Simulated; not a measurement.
# CsZn4As3, r2SCAN: a self-consistent calculation at fixed positions

Program: an electronic-structure code (development build), plane waves with its own PAW datasets. The cell is strained, with displaced atoms. It was generated, and needn't be a real material.

## Input

Lengths are in Å, energies in eV and positions fractional. Keys for the starting density, mixing and convergence are left out.

```yaml
crystal:
  lattice:
    - [4.157243, -0.015785, 0.01071]
    - [-0.015785, 4.154084, -0.005177]
    - [0.027092, -0.013096, 10.505662]
  atoms:
    - { symbol: Cs, position: [0.030903, 0.9585, 0.487775] }
    - { symbol: Zn, position: [0.019454, 0.510868, 0.173606] }
    - { symbol: Zn, position: [0.476772, 0.001318, 0.13677] }
    - { symbol: Zn, position: [0.983446, 0.5094, 0.846126] }
    - { symbol: Zn, position: [0.54186, 0.001792, 0.857253] }
    - { symbol: As, position: [0.526205, 0.476459, 0.284636] }
    - { symbol: As, position: [0.548714, 0.512554, 0.704042] }
    - { symbol: As, position: [0.00599, 0.949408, 0.008419] }
kpoints:
  mp_grid: { grid: [4, 4, 2], shift: [0.0, 0.0, 0.5] }
magnetization:
  spin_polarized: false
scf:
  occupations: { method: methfessel_paxton, width: 0.1971 }
  lower_state_search: "off"
hamiltonian:
  pseudopotentials: { kind: paw }
  xc: r2scan
basis:
  ecutwfc: 500
```

## Result

- Free energy: -33584.8079 eV per cell, -4198.1010 eV per atom (its zero depends on the PAW datasets)
- Energy extrapolated to zero smearing: -33584.8087 eV per cell
- Valence electrons: 102
- k-points at the start of the run: 16
- Spin: not polarised

Electrons near each atom are the smooth valence density's integral over a sphere (radii in Å: Cs 1.40, Zn 1.40, As 1.40). The spheres may overlap, only waves up to 11 Å⁻¹ are summed, and the values aren't ionic charges.

| Atom | Electrons |
|---|---|
| Cs 1 | 6.70 |
| Zn 2 | 11.40 |
| Zn 3 | 11.35 |
| Zn 4 | 11.29 |
| Zn 5 | 11.22 |
| As 6 | 14.25 |
| As 7 | 14.12 |
| As 8 | 14.35 |

Long-wave Fourier components of the smooth valence density, as its integral over the cell times exp(-iG·r), in electrons:

| h k l | d, Å | Re | Im |
|---|---|---|---|
| 0 0 1 | 10.505 | 25.8 | -2.09 |
| 0 0 2 | 5.253 | -17.5 | -1.01 |
| 1 0 0 | 4.157 | -6.37 | 5.18 |
| 0 1 0 | 4.154 | -7.87 | 5.24 |
| 1 0 1 | 3.872 | 4.40 | -1.30 |
| 0 1 -1 | 3.866 | 17.1 | 3.10 |
| 0 1 1 | 3.860 | 12.8 | 3.16 |
| 1 0 -1 | 3.859 | 17.2 | 0.64 |
| 0 0 3 | 3.502 | -11.3 | 1.41 |
| 1 0 2 | 3.268 | 23.0 | -3.55 |
| 0 1 -2 | 3.262 | 35.4 | 4.79 |
| 0 1 2 | 3.254 | 38.0 | 4.05 |
| 1 0 -2 | 3.252 | 31.2 | -7.19 |
| 1 -1 0 | 2.950 | -1.67 | -10.2 |

This state isn't known to be the ground state.
